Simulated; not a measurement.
# Cu2O4Ga2, r2SCAN: a self-consistent calculation at fixed positions

Program: an electronic-structure code (development build), plane waves with its own PAW datasets. The cell matches entry 1531589 of the Crystallography Open Database, at 0.985 times its volume per atom.

## Input

Lengths are in Å, energies in eV and positions fractional. Keys for the starting density, mixing and convergence are left out.

```yaml
crystal:
  lattice:
    - [2.99591112, 0.0, 0.0]
    - [-1.49795556, 2.59453266, 0.0]
    - [0.0, 0.0, 11.38356678]
  atoms:
    - { symbol: Cu, position: [0.3333, 0.6667, 0.25] }
    - { symbol: Cu, position: [0.6666, 0.3333, 0.75] }
    - { symbol: O, position: [0.3333, 0.6667, 0.0882] }
    - { symbol: O, position: [0.6666, 0.3333, 0.5882] }
    - { symbol: O, position: [0.3333, 0.6667, 0.4118] }
    - { symbol: O, position: [0.6667, 0.3334, 0.9118] }
    - { symbol: Ga, position: [0.0, 0.0, 0.0] }
    - { symbol: Ga, position: [0.0, 0.0, 0.5] }
kpoints:
  mp_grid: { grid: [7, 7, 2], shift: [0.0, 0.0, 0.0] }
magnetization:
  spin_polarized: true
scf:
  occupations: { method: gaussian, width: 0.0369 }
hamiltonian:
  pseudopotentials: { kind: paw }
  xc: r2scan
basis:
  ecutwfc: 500
```

## Result

- Free energy: -23119.0010 eV per cell, -2889.8751 eV per atom (its zero depends on the PAW datasets)
- Energy extrapolated to zero smearing: -23119.0010 eV per cell
- Valence electrons: 88
- k-points at the start of the run: 50
- Spin: collinear, with every site's spin moment under 0.01 μB

Electrons near each atom are the smooth valence density's integral over a sphere (radii in Å: Cu 1.40, O 0.95, Ga 1.40). The spheres may overlap, only waves up to 11 Å⁻¹ are summed, and the values aren't ionic charges.

| Atom | Electrons |
|---|---|
| Cu 1 | 18.94 |
| Cu 2 | 18.94 |
| O 3 | 5.79 |
| O 4 | 5.79 |
| O 5 | 5.79 |
| O 6 | 5.79 |
| Ga 7 | 12.76 |
| Ga 8 | 12.76 |

Long-wave Fourier components of the smooth valence density, as the integral over the cell of the density times exp(-iG·r), in electrons:

| h k l | d, Å | Re | Im |
|---|---|---|---|
| 0 0 2 | 5.692 | -2.21 | 0.00 |
| 0 0 4 | 2.846 | 35.6 | 0.00 |
| 1 0 0 | 2.595 | -5.02 | -0.01 |
| 1 -1 0 | 2.595 | -5.02 | -0.01 |
| 0 1 0 | 2.595 | -5.02 | 0.00 |
| 1 0 1 | 2.530 | -30.3 | -0.01 |
| 1 0 -1 | 2.530 | 30.3 | 0.01 |
| 1 -1 1 | 2.530 | 30.3 | 0.01 |
| 1 -1 -1 | 2.530 | -30.3 | -0.01 |
| 0 1 1 | 2.530 | 30.3 | 0.00 |
| 0 1 -1 | 2.530 | -30.3 | 0.00 |
| 1 0 2 | 2.361 | 25.2 | 0.01 |
| 1 0 -2 | 2.361 | 25.2 | 0.00 |
| 1 -1 2 | 2.361 | 25.2 | 0.00 |

This state isn't known to be the ground state.
